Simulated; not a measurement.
# Pd6V2, LDA with spin-orbit coupling: a self-consistent calculation at fixed positions

Program: an electronic-structure code (development build), plane waves with its own PAW datasets. The cell matches entry 2311010 of the Crystallography Open Database, at 0.982 times its volume per atom.

## Input

Lengths are in Å, energies in eV and positions fractional. Keys for the starting density, mixing and convergence are left out.

```yaml
crystal:
  lattice:
    - [1.912138, 5.736414, -3.853602]
    - [3.824276, 0.0, 0.0]
    - [-1.912138, 1.912138, 3.853602]
  atoms:
    - { symbol: Pd, position: [0.25, 0.5, 0.25], spin: 1, spin_axis: [-0.40617, 0.40617, 0.81857] }
    - { symbol: Pd, position: [0.75, 0.5, 0.75], spin: 1, spin_axis: [-0.40617, 0.40617, 0.81857] }
    - { symbol: Pd, position: [0.125, 0.25, 0.625], spin: 1, spin_axis: [-0.40617, 0.40617, 0.81857] }
    - { symbol: Pd, position: [0.625, 0.25, 0.125], spin: 1, spin_axis: [-0.40617, 0.40617, 0.81857] }
    - { symbol: Pd, position: [0.375, 0.75, 0.875], spin: 1, spin_axis: [-0.40617, 0.40617, 0.81857] }
    - { symbol: Pd, position: [0.875, 0.75, 0.375], spin: 1, spin_axis: [-0.40617, 0.40617, 0.81857] }
    - { symbol: V, position: [0.0, 0.0, 0.0], spin: 2, spin_axis: [-0.40617, 0.40617, 0.81857] }
    - { symbol: V, position: [0.5, 0.0, 0.5], spin: 2, spin_axis: [-0.40617, 0.40617, 0.81857] }
kpoints:
  mp_grid: { grid: [3, 5, 4], shift: [0.5, 0.5, 0.0] }
magnetization:
  noncollinear: true
  spin_orbit: true
scf:
  occupations: { method: gaussian, width: 0.0131 }
hamiltonian:
  pseudopotentials: { kind: paw_fr }
  xc: lda
basis:
  ecutwfc: 420
```

## Result

- Free energy: -46802.6638 eV per cell, -5850.3330 eV per atom (its zero depends on the PAW datasets)
- Energy extrapolated to zero smearing: -46802.6636 eV per cell
- Valence electrons: 134
- k-points at the start of the run: 31
- Spin: spinor wavefunctions
- Total spin moment of the cell: about (-1.1, 0.3, 0.5) μB

Electrons near each atom are the smooth valence density's integral over a sphere (radii in Å: Pd 1.40, V 1.40). The spheres may overlap, only waves up to 11 Å⁻¹ are summed, and the values aren't ionic charges. The spin moments are the program's own, under a smooth weight round each atom that overlaps its neighbours', so an atom can show some of a neighbour's spin and they needn't add up to the total.

| Atom | Electrons | Spin moment (x, y, z), μB |
|---|---|---|
| Pd 1 | 17.53 | -0.02, 0.01, 0.01 |
| Pd 2 | 17.53 | -0.02, 0.01, 0.01 |
| Pd 3 | 17.52 | 0.00, 0.00, 0.00 |
| Pd 4 | 17.52 | 0.00, 0.00, 0.00 |
| Pd 5 | 17.52 | 0.00, 0.00, 0.00 |
| Pd 6 | 17.52 | 0.00, 0.00, 0.00 |
| V 7 | 12.16 | -0.44, 0.11, 0.19 |
| V 8 | 12.16 | -0.44, 0.11, 0.19 |

Long-wave Fourier components of the smooth valence density, as the integral over the cell of the density times exp(-iG·r), in electrons:

| h k l | d, Å | Re | Im |
|---|---|---|---|
| 1 0 -1 | 3.854 | -8.04 | 0.00 |
| 0 1 0 | 3.426 | -7.46 | 0.00 |
| 1 0 1 | 3.426 | -7.47 | 0.00 |
| 1 1 -1 | 3.426 | -7.46 | 0.00 |
| 2 0 0 | 3.426 | -7.47 | 0.00 |
| 1 -1 1 | 2.704 | -5.93 | 0.00 |
| 2 1 0 | 2.704 | -5.94 | 0.00 |
| 1 1 1 | 2.213 | 63.4 | 0.00 |
| 2 -1 0 | 2.213 | 63.4 | 0.00 |
| 3 1 -1 | 2.213 | 63.4 | 0.00 |
| 0 1 -2 | 2.213 | 63.4 | 0.00 |
| 1 -1 -1 | 2.132 | -4.02 | 0.00 |
| 3 0 -1 | 2.132 | -4.03 | 0.00 |
| 0 0 2 | 2.132 | -4.03 | 0.00 |

This state isn't known to be the ground state.
